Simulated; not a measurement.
# Ru2TbGe2, r2SCAN: a self-consistent calculation at fixed positions

Program: an electronic-structure code (development build), plane waves with its own PAW datasets. The cell is a slab in vacuum. It was generated, and needn't be a real material.

## Input

Lengths are in Å, energies in eV and positions fractional. Keys for the starting density, mixing and convergence are left out.

```yaml
crystal:
  lattice:
    - [4.11981, 0.0, 0.0]
    - [2.004506, -5.302837, 0.0]
    - [0.0, 0.0, 19.91796397]
  atoms:
    - { symbol: Ru, position: [0.911184, 0.237374, 0.57324956], spin: 2.0 }
    - { symbol: Ru, position: [0.32408, 0.387202, 0.46898142], spin: 2.0 }
    - { symbol: Tb, position: [0.992942, 0.971721, 0.42675045], spin: 6.0 }
    - { symbol: Ge, position: [0.695577, 0.602283, 0.49290384] }
    - { symbol: Ge, position: [0.483512, 0.06812, 0.54918197] }
kpoints:
  mp_grid: { grid: [5, 4, 1], shift: [0.5, 0.0, 0.0] }
magnetization:
  spin_polarized: true
scf:
  occupations: { method: fermi_dirac, width: 0.0486 }
hamiltonian:
  pseudopotentials: { kind: paw }
  xc: r2scan
efield:
  axis: 3
  dipole_correction: true
  amplitude: -0.214
basis:
  ecutwfc: 500
```

## Result

- Free energy: -30341.2825 eV per cell, -6068.2565 eV per atom (its zero depends on the PAW datasets)
- Energy extrapolated to zero smearing: -30341.2660 eV per cell
- Valence electrons: 79
- k-points at the start of the run: 11
- Spin: collinear
- Total spin moment of the cell: about 5.4 μB

Electrons near each atom are the smooth valence density's integral over a sphere (radii in Å: Ru 1.40, Tb 1.40, Ge 1.40). The spheres may overlap, only waves up to 11 Å⁻¹ are summed, and the values aren't ionic charges. The spin moments are the program's own, from other spheres that don't overlap.

| Atom | Electrons | Spin moment, μB |
|---|---|---|
| Ru 1 | 15.20 | -0.24 |
| Ru 2 | 15.27 | -0.39 |
| Tb 3 | 16.64 | 5.93 |
| Ge 4 | 13.24 | 0.00 |
| Ge 5 | 13.50 | 0.01 |

Long-wave Fourier components of the smooth valence density, as its integral over the cell times exp(-iG·r), in electrons:

| h k l | d, Å | Re | Im |
|---|---|---|---|
| 0 0 1 | 19.918 | -73.5 | -0.67 |
| 0 0 2 | 9.959 | 58.6 | 1.25 |
| 0 0 3 | 6.639 | -38.3 | -1.73 |
| 0 1 0 | 5.303 | 7.31 | -17.3 |
| 0 1 1 | 5.124 | 1.82 | 15.2 |
| 0 1 -1 | 5.124 | -12.4 | 15.9 |
| 0 0 4 | 4.979 | 17.7 | 2.18 |
| 0 1 2 | 4.681 | -12.5 | -11.1 |
| 0 1 -2 | 4.681 | 12.2 | -10.8 |
| 0 1 3 | 4.143 | 22.0 | 6.52 |
| 0 1 -3 | 4.143 | -7.03 | 2.64 |
| 0 0 5 | 3.984 | -0.73 | -2.64 |
| 1 0 0 | 3.854 | 3.44 | 5.42 |
| 1 1 0 | 3.827 | 3.56 | -1.93 |

This state isn't known to be the ground state. An open f shell has many self-consistent states, and a run often ends in a higher one.
